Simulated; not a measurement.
# Br8Nb2, a composed functional: a self-consistent calculation at fixed positions

Program: an electronic-structure code (development build), plane waves with its own PAW datasets. The cell is a known structure type with other elements put in, at an estimated volume. It was generated, and needn't be a real material.

## Input

Lengths are in Å, energies in eV and positions fractional. Keys for the starting density, mixing and convergence are left out.

```yaml
crystal:
  lattice:
    - [0.0, 7.190109, 0.0]
    - [4.132716, -3.595054, 4.661526]
    - [4.445253, 3.595054, -4.661526]
  atoms:
    - { symbol: Br, position: [0.66734, 0.19182, 0.85714] }
    - { symbol: Br, position: [0.33266, 0.80818, 0.14286] }
    - { symbol: Br, position: [0.26673, 0.7441, 0.69806] }
    - { symbol: Br, position: [0.22069, 0.2559, 0.30194] }
    - { symbol: Br, position: [0.73327, 0.2559, 0.30194] }
    - { symbol: Br, position: [0.77931, 0.7441, 0.69806] }
    - { symbol: Br, position: [0.2132, 0.24133, 0.81493] }
    - { symbol: Br, position: [0.7868, 0.75867, 0.18507] }
    - { symbol: Nb, position: [0.22198, 0.0, 0.0] }
    - { symbol: Nb, position: [0.77802, 0.0, 0.0] }
kpoints:
  mp_grid: { grid: [2, 2, 2], shift: [0, 0, 0] }
magnetization:
  spin_polarized: false
scf:
  occupations: { method: methfessel_paxton, width: 0.0103 }
hamiltonian:
  pseudopotentials: { kind: paw }
  xc:
    exchange: pbe
    correlation: pbe
    exx: { coeff: 0.159, omega: 0.282 }
basis:
  ecutwfc: 420
```

## Result

The hybrid ran on the mesh above. Its free energy and density were then corrected to a 3×3×3 mesh, by adding the change that a PBE run showed between the two meshes.

- Free energy: -31390.6626 eV per cell, -3139.0663 eV per atom (its zero depends on the PAW datasets)
- Valence electrons: 82
- k-points at the start of the run: 6
- Spin: not polarised

Electrons near each atom are the smooth valence density's integral over a sphere (radii in Å: Br 1.40, Nb 1.40). The spheres may overlap, only waves up to 11 Å⁻¹ are summed, and the values aren't ionic charges.

| Atom | Electrons |
|---|---|
| Br 1 | 6.23 |
| Br 2 | 6.23 |
| Br 3 | 6.15 |
| Br 4 | 6.15 |
| Br 5 | 6.15 |
| Br 6 | 6.15 |
| Br 7 | 6.17 |
| Br 8 | 6.17 |
| Nb 9 | 11.42 |
| Nb 10 | 11.42 |

Long-wave Fourier components of the smooth valence density, as its integral over the cell times exp(-iG·r), in electrons:

| h k l | d, Å | Re | Im |
|---|---|---|---|
| 0 0 1 | 6.419 | 26.1 | 0.00 |
| 0 1 0 | 6.208 | 25.4 | 0.00 |
| 1 0 0 | 5.694 | 1.62 | 0.00 |
| 1 -1 1 | 5.694 | 1.62 | 0.00 |
| 1 0 1 | 5.509 | 3.35 | 0.00 |
| 1 -1 0 | 5.509 | 3.35 | 0.00 |
| 0 1 -1 | 4.662 | 24.1 | 0.00 |
| 0 1 1 | 4.287 | 17.8 | 0.00 |
| 1 0 -1 | 3.597 | -0.68 | 0.00 |
| 1 -1 2 | 3.597 | -0.68 | 0.00 |
| 2 -1 1 | 3.595 | -14.7 | 0.00 |
| 1 1 0 | 3.521 | 0.45 | 0.00 |
| 1 -2 1 | 3.521 | 0.45 | 0.00 |
| 1 -1 -1 | 3.459 | 0.89 | 0.00 |

This state isn't known to be the ground state.
